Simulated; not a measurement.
# Sr2GaTaO6, a composed functional: a self-consistent calculation at fixed positions

Program: an electronic-structure code (development build), plane waves with its own PAW datasets. The cell is strained, with displaced atoms. It was generated, and needn't be a real material.

## Input

Lengths are in Å, energies in eV and positions fractional. Keys for the starting density, mixing and convergence are left out.

```yaml
crystal:
  lattice:
    - [0.022784, 5.431219, -0.112163]
    - [5.501062, 0.022784, -0.12395]
    - [2.849681, 2.806414, -3.994078]
  atoms:
    - { symbol: Sr, position: [0.736517, 0.22272, 0.531472] }
    - { symbol: Sr, position: [0.233478, 0.734308, 0.512801] }
    - { symbol: Ga, position: [0.997978, 0.996811, 0.012963] }
    - { symbol: Ta, position: [0.506845, 0.514521, 0.988633] }
    - { symbol: O, position: [0.24802, 0.249729, 0.516329] }
    - { symbol: O, position: [0.752065, 0.732736, 0.50731] }
    - { symbol: O, position: [0.248755, 0.264221, 0.998345] }
    - { symbol: O, position: [0.291982, 0.763393, 0.99234] }
    - { symbol: O, position: [0.766789, 0.745753, 0.006617] }
    - { symbol: O, position: [0.729467, 0.220084, 0.011292] }
kpoints:
  mp_grid: { grid: [4, 4, 5], shift: [0.0, 0.0, 0.0] }
magnetization:
  spin_polarized: false
scf:
  occupations: { method: fermi_dirac }
  lower_state_search: "off"
hamiltonian:
  pseudopotentials: { kind: paw }
  xc: { exchange: { pbe: 0.72, rpbe: 0.28 }, correlation: pbe }
basis:
  ecutwfc: 420
```

## Result

- Free energy: -24231.1249 eV per cell, -2423.1125 eV per atom (its zero depends on the PAW datasets)
- Energy extrapolated to zero smearing: -24231.1249 eV per cell
- Valence electrons: 82
- k-points at the start of the run: 42
- Spin: not polarised

Electrons near each atom are the smooth valence density's integral over a sphere (radii in Å: Sr 1.40, Ga 1.40, Ta 1.40, O 0.95). The spheres may overlap, only waves up to 11 Å⁻¹ are summed, and the values aren't ionic charges.

| Atom | Electrons |
|---|---|
| Sr 1 | 8.12 |
| Sr 2 | 8.11 |
| Ga 3 | 13.38 |
| Ta 4 | 12.57 |
| O 5 | 5.78 |
| O 6 | 5.86 |
| O 7 | 5.82 |
| O 8 | 5.91 |
| O 9 | 5.81 |
| O 10 | 5.81 |

Long-wave Fourier components of the smooth valence density, as its integral over the cell times exp(-iG·r), in electrons:

| h k l | d, Å | Re | Im |
|---|---|---|---|
| 0 1 1 | 4.580 | 3.15 | -0.43 |
| 1 0 1 | 4.532 | 0.16 | -0.78 |
| 0 1 0 | 4.390 | 2.37 | 1.04 |
| 1 0 0 | 4.361 | 0.39 | 0.65 |
| 1 1 1 | 3.876 | 16.2 | -1.58 |
| 0 0 1 | 3.871 | 16.6 | 1.94 |
| 1 -1 0 | 3.849 | 16.5 | 1.30 |
| 1 1 2 | 2.826 | 14.4 | -0.01 |
| 0 2 1 | 2.748 | 14.2 | 0.26 |
| 1 -1 -1 | 2.733 | 14.1 | 2.06 |
| 1 -1 1 | 2.726 | 13.8 | 0.43 |
| 2 0 1 | 2.714 | 14.6 | 1.34 |
| 1 1 0 | 2.659 | 12.9 | 1.41 |
| 1 2 2 | 2.384 | 6.54 | -0.53 |

This state isn't known to be the ground state.
